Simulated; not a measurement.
# Tl2S2Ni3, LDA: a self-consistent calculation at fixed positions

Program: an electronic-structure code (development build), plane waves with its own PAW datasets. The cell is a known structure type with other elements put in, at an estimated volume. It was generated, and needn't be a real material.

## Input

Lengths are in Å, energies in eV and positions fractional. Keys for the starting density, mixing and convergence are left out.

```yaml
crystal:
  lattice:
    - [2.765399, 1.596603, 4.452444]
    - [-2.765399, 1.596603, 4.452444]
    - [0.0, -3.193205, 4.452444]
  atoms:
    - { symbol: Tl, position: [0.5, 0.5, 0.5] }
    - { symbol: S, position: [0.2178, 0.2178, 0.2178] }
    - { symbol: S, position: [0.7822, 0.7822, 0.7822] }
    - { symbol: Ni, position: [0.5, 0.5, 0.0] }
    - { symbol: Ni, position: [0.0, 0.5, 0.5] }
    - { symbol: Ni, position: [0.5, 0.0, 0.5] }
    - { symbol: Tl, position: [0.0, 0.0, 0.0] }
kpoints:
  mp_grid: { grid: [4, 4, 4], shift: [0.0, 0.0, 0.0] }
magnetization:
  spin_polarized: false
scf:
  occupations: { method: fermi_dirac }
  lower_state_search: "off"
hamiltonian:
  pseudopotentials: { kind: paw }
  xc: lda
basis:
  ecutwfc: 420
```

## Result

- Free energy: -41354.5854 eV per cell, -5907.7979 eV per atom (its zero depends on the PAW datasets)
- Energy extrapolated to zero smearing: -41354.5132 eV per cell
- Valence electrons: 92
- k-points at the start of the run: 13
- Spin: not polarised

Electrons near each atom are the smooth valence density's integral over a sphere (radii in Å: Tl 1.40, S 1.32, Ni 1.38). The spheres may overlap, only waves up to 11 Å⁻¹ are summed, and the values aren't ionic charges.

| Atom | Electrons |
|---|---|
| Tl 1 | 11.33 |
| S 2 | 5.41 |
| S 3 | 5.41 |
| Ni 4 | 17.88 |
| Ni 5 | 17.88 |
| Ni 6 | 17.88 |
| Tl 7 | 11.35 |

Long-wave Fourier components of the smooth valence density, as its integral over the cell times exp(-iG·r), in electrons:

| h k l | d, Å | Re | Im |
|---|---|---|---|
| 0 0 1 | 4.509 | -14.1 | 0.00 |
| 0 1 0 | 4.509 | -14.1 | 0.00 |
| 1 0 0 | 4.509 | -14.1 | 0.00 |
| 1 1 1 | 4.452 | 42.4 | 0.00 |
| 0 1 1 | 3.892 | -4.42 | 0.00 |
| 1 0 1 | 3.892 | -4.42 | 0.00 |
| 1 1 0 | 3.892 | -4.42 | 0.00 |
| 1 0 -1 | 2.765 | 3.88 | 0.00 |
| 1 -1 0 | 2.765 | 3.88 | 0.00 |
| 0 1 -1 | 2.765 | 3.88 | 0.00 |
| 1 1 2 | 2.739 | 2.40 | 0.00 |
| 2 1 1 | 2.739 | 2.40 | 0.00 |
| 1 2 1 | 2.739 | 2.40 | 0.00 |
| 1 -1 1 | 2.357 | 36.1 | 0.00 |

This state isn't known to be the ground state.
